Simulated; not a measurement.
# O3TiBi, r2SCAN: a self-consistent calculation at fixed positions

Program: an electronic-structure code (development build), plane waves with its own PAW datasets. The cell is a known structure type with other elements put in, then strained and with its atoms displaced. It was generated, and needn't be a real material.

## Input

Lengths are in Å, energies in eV and positions fractional. Keys for the starting density, mixing and convergence are left out.

```yaml
crystal:
  lattice:
    - [3.995897, -0.030819, -0.010542]
    - [-0.030819, 3.96366, 0.005746]
    - [-0.010542, 0.005746, 3.895251]
  atoms:
    - { symbol: O, position: [0.495793, 0.503216, 0.000903] }
    - { symbol: O, position: [0.000737, 0.485975, 0.51117] }
    - { symbol: O, position: [0.499064, 0.012073, 0.502393] }
    - { symbol: Ti, position: [0.491157, 0.490841, 0.504371] }
    - { symbol: Bi, position: [0.988007, 0.007666, 0.990658] }
kpoints:
  mp_grid: { grid: [5, 5, 5], shift: [0.0, 0.5, 0.5] }
magnetization:
  spin_polarized: false
scf:
  occupations: { method: fermi_dirac }
  lower_state_search: "off"
hamiltonian:
  pseudopotentials: { kind: paw }
  xc: r2scan
basis:
  ecutwfc: 500
```

## Result

- Free energy: -16623.9485 eV per cell, -3324.7897 eV per atom (its zero depends on the PAW datasets)
- Energy extrapolated to zero smearing: -16623.9063 eV per cell
- Valence electrons: 45
- k-points at the start of the run: 63
- Spin: not polarised

Electrons near each atom are the smooth valence density's integral over a sphere (radii in Å: O 0.95, Ti 1.40, Bi 1.40). The spheres may overlap, only waves up to 11 Å⁻¹ are summed, and the values aren't ionic charges.

| Atom | Electrons |
|---|---|
| O 1 | 5.74 |
| O 2 | 5.70 |
| O 3 | 5.72 |
| Ti 4 | 11.92 |
| Bi 5 | 12.46 |

Long-wave Fourier components of the smooth valence density, as its integral over the cell times exp(-iG·r), in electrons:

| h k l | d, Å | Re | Im |
|---|---|---|---|
| 1 0 0 | 3.995 | -3.86 | 0.07 |
| 0 1 0 | 3.963 | -3.84 | -1.72 |
| 0 0 1 | 3.895 | -3.86 | 1.21 |
| 1 -1 0 | 2.836 | 9.83 | 1.13 |
| 1 0 -1 | 2.796 | 9.68 | 0.36 |
| 1 1 0 | 2.792 | 9.67 | 0.95 |
| 0 1 1 | 2.782 | 9.65 | 0.87 |
| 1 0 1 | 2.782 | 9.59 | 1.34 |
| 0 1 -1 | 2.774 | 9.50 | 0.83 |
| 1 -1 -1 | 2.299 | 10.8 | 0.68 |
| 1 -1 1 | 2.286 | 10.6 | 0.98 |
| 1 1 -1 | 2.271 | 10.6 | -0.57 |
| 1 1 1 | 2.268 | 10.6 | -0.27 |
| 2 0 0 | 1.998 | 18.2 | 1.36 |

This state isn't known to be the ground state.
